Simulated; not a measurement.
# Pr2Fe2Si4, a composed functional: a self-consistent calculation at fixed positions

Program: an electronic-structure code (development build), plane waves with its own PAW datasets. The cell is strained, with displaced atoms. It was generated, and needn't be a real material.

## Input

Lengths are in Å, energies in eV and positions fractional. Keys for the starting density, mixing and convergence are left out.

```yaml
crystal:
  lattice:
    - [4.030303, 0.017779, -0.071888]
    - [1.978234, -8.415896, 0.418195]
    - [0.070364, 0.214064, -3.865806]
  atoms:
    - { symbol: Pr, position: [0.116538, 0.790196, 0.749667] }
    - { symbol: Pr, position: [0.909789, 0.203296, 0.253412] }
    - { symbol: Fe, position: [0.755104, 0.490856, 0.749041] }
    - { symbol: Fe, position: [0.242601, 0.505009, 0.25445] }
    - { symbol: Si, position: [0.478837, 0.073166, 0.747743] }
    - { symbol: Si, position: [0.54732, 0.931425, 0.248761] }
    - { symbol: Si, position: [0.306343, 0.350529, 0.763383] }
    - { symbol: Si, position: [0.71001, 0.637966, 0.25218] }
kpoints:
  mp_grid: { grid: [5, 2, 5], shift: [0.5, 0.0, 0.5] }
magnetization:
  spin_polarized: false
scf:
  occupations: { method: fermi_dirac, width: 0.1182 }
  lower_state_search: "off"
hamiltonian:
  pseudopotentials: { kind: paw }
  xc: { exchange: { b88: 0.11, rpbe: 0.89 }, correlation: pbe }
basis:
  ecutwfc: 420
```

## Result

- Free energy: -25422.5597 eV per cell, -3177.8200 eV per atom (its zero depends on the PAW datasets)
- Energy extrapolated to zero smearing: -25422.0686 eV per cell
- Valence electrons: 74
- k-points at the start of the run: 26
- Spin: not polarised

Electrons near each atom are the smooth valence density's integral over a sphere (radii in Å: Pr 1.40, Fe 1.40, Si 1.40). The spheres may overlap, only waves up to 11 Å⁻¹ are summed, and the values aren't ionic charges.

| Atom | Electrons |
|---|---|
| Pr 1 | 10.53 |
| Pr 2 | 10.56 |
| Fe 3 | 16.11 |
| Fe 4 | 16.15 |
| Si 5 | 3.84 |
| Si 6 | 3.78 |
| Si 7 | 3.94 |
| Si 8 | 3.95 |

Long-wave Fourier components of the smooth valence density, as its integral over the cell times exp(-iG·r), in electrons:

| h k l | d, Å | Re | Im |
|---|---|---|---|
| 0 1 0 | 8.387 | -22.4 | -0.52 |
| 0 2 0 | 4.193 | 14.4 | -0.05 |
| 1 0 0 | 3.922 | 8.40 | -0.64 |
| 1 1 0 | 3.912 | 6.45 | -0.36 |
| 0 0 1 | 3.847 | -0.48 | -0.01 |
| 0 1 -1 | 3.650 | 8.72 | 0.20 |
| 0 1 1 | 3.361 | -7.60 | -0.17 |
| 1 -1 0 | 3.277 | -6.23 | 0.40 |
| 1 2 0 | 3.259 | -5.12 | 0.45 |
| 0 2 -1 | 3.002 | 7.93 | 0.72 |
| 1 0 1 | 2.832 | -14.0 | -0.70 |
| 0 3 0 | 2.796 | -26.9 | -1.12 |
| 1 1 1 | 2.755 | 14.1 | 0.76 |
| 1 1 -1 | 2.731 | -14.3 | -0.97 |

This state isn't known to be the ground state.
